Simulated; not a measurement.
# Zn4Pd2O8, PBE: a self-consistent calculation at fixed positions

Program: an electronic-structure code (development build), plane waves with its own PAW datasets. The cell is strained, with displaced atoms. It was generated, and needn't be a real material.

## Input

Lengths are in Å, energies in eV and positions fractional. Keys for the starting density, mixing and convergence are left out.

```yaml
crystal:
  lattice:
    - [0.179778, 4.366577, 4.248293]
    - [4.307083, 0.223326, 4.204745]
    - [4.434816, 4.450763, 0.095593]
  atoms:
    - { symbol: Zn, position: [0.502958, 0.482806, 0.511662] }
    - { symbol: Zn, position: [0.994782, 0.547669, 0.470018] }
    - { symbol: Zn, position: [0.513257, 0.494278, 0.993687] }
    - { symbol: Zn, position: [0.500379, 0.989775, 0.494949] }
    - { symbol: Pd, position: [0.865394, 0.856172, 0.890275] }
    - { symbol: Pd, position: [0.08127, 0.121832, 0.147085] }
    - { symbol: O, position: [0.255418, 0.24743, 0.225154] }
    - { symbol: O, position: [0.280314, 0.763949, 0.717428] }
    - { symbol: O, position: [0.244589, 0.211432, 0.800623] }
    - { symbol: O, position: [0.688301, 0.257339, 0.775914] }
    - { symbol: O, position: [0.698043, 0.258561, 0.250577] }
    - { symbol: O, position: [0.711857, 0.781269, 0.788862] }
    - { symbol: O, position: [0.228355, 0.760327, 0.246805] }
    - { symbol: O, position: [0.733409, 0.759502, 0.251389] }
kpoints:
  mp_grid: { grid: [4, 4, 4], shift: [0.5, 0.0, 0.0] }
magnetization:
  spin_polarized: false
scf:
  occupations: { method: fermi_dirac }
  lower_state_search: "off"
hamiltonian:
  pseudopotentials: { kind: paw }
  xc: pbe
basis:
  ecutwfc: 420
```

## Result

- Free energy: -31745.8106 eV per cell, -2267.5579 eV per atom (its zero depends on the PAW datasets)
- Energy extrapolated to zero smearing: -31745.6973 eV per cell
- Valence electrons: 132
- k-points at the start of the run: 32
- Spin: not polarised

Electrons near each atom are the smooth valence density's integral over a sphere (radii in Å: Zn 1.40, Pd 1.40, O 0.95). The spheres may overlap, only waves up to 11 Å⁻¹ are summed, and the values aren't ionic charges.

| Atom | Electrons |
|---|---|
| Zn 1 | 11.56 |
| Zn 2 | 11.47 |
| Zn 3 | 11.82 |
| Zn 4 | 11.91 |
| Pd 5 | 18.42 |
| Pd 6 | 18.77 |
| O 7 | 5.59 |
| O 8 | 5.67 |
| O 9 | 5.70 |
| O 10 | 5.66 |
| O 11 | 5.78 |
| O 12 | 5.78 |
| O 13 | 5.82 |
| O 14 | 5.76 |

Long-wave Fourier components of the smooth valence density, as its integral over the cell times exp(-iG·r), in electrons:

| h k l | d, Å | Re | Im |
|---|---|---|---|
| 1 1 1 | 5.097 | -0.72 | -2.17 |
| 0 0 1 | 4.946 | 3.94 | -3.99 |
| 1 0 0 | 4.824 | -3.56 | 4.43 |
| 0 1 0 | 4.758 | 3.00 | 3.51 |
| 1 0 1 | 4.287 | 2.33 | -4.01 |
| 0 1 1 | 4.273 | -1.52 | -3.36 |
| 1 1 0 | 4.177 | 1.38 | 3.02 |
| 1 1 2 | 3.140 | -24.2 | -6.82 |
| 2 1 1 | 3.041 | -21.8 | -8.85 |
| 1 2 1 | 3.003 | -22.1 | -0.41 |
| 1 0 -1 | 2.971 | 21.2 | 11.1 |
| 0 1 -1 | 2.945 | 21.4 | -2.62 |
| 1 -1 0 | 2.924 | 22.4 | -4.48 |
| 2 1 2 | 2.657 | -28.5 | -0.86 |

This state isn't known to be the ground state.
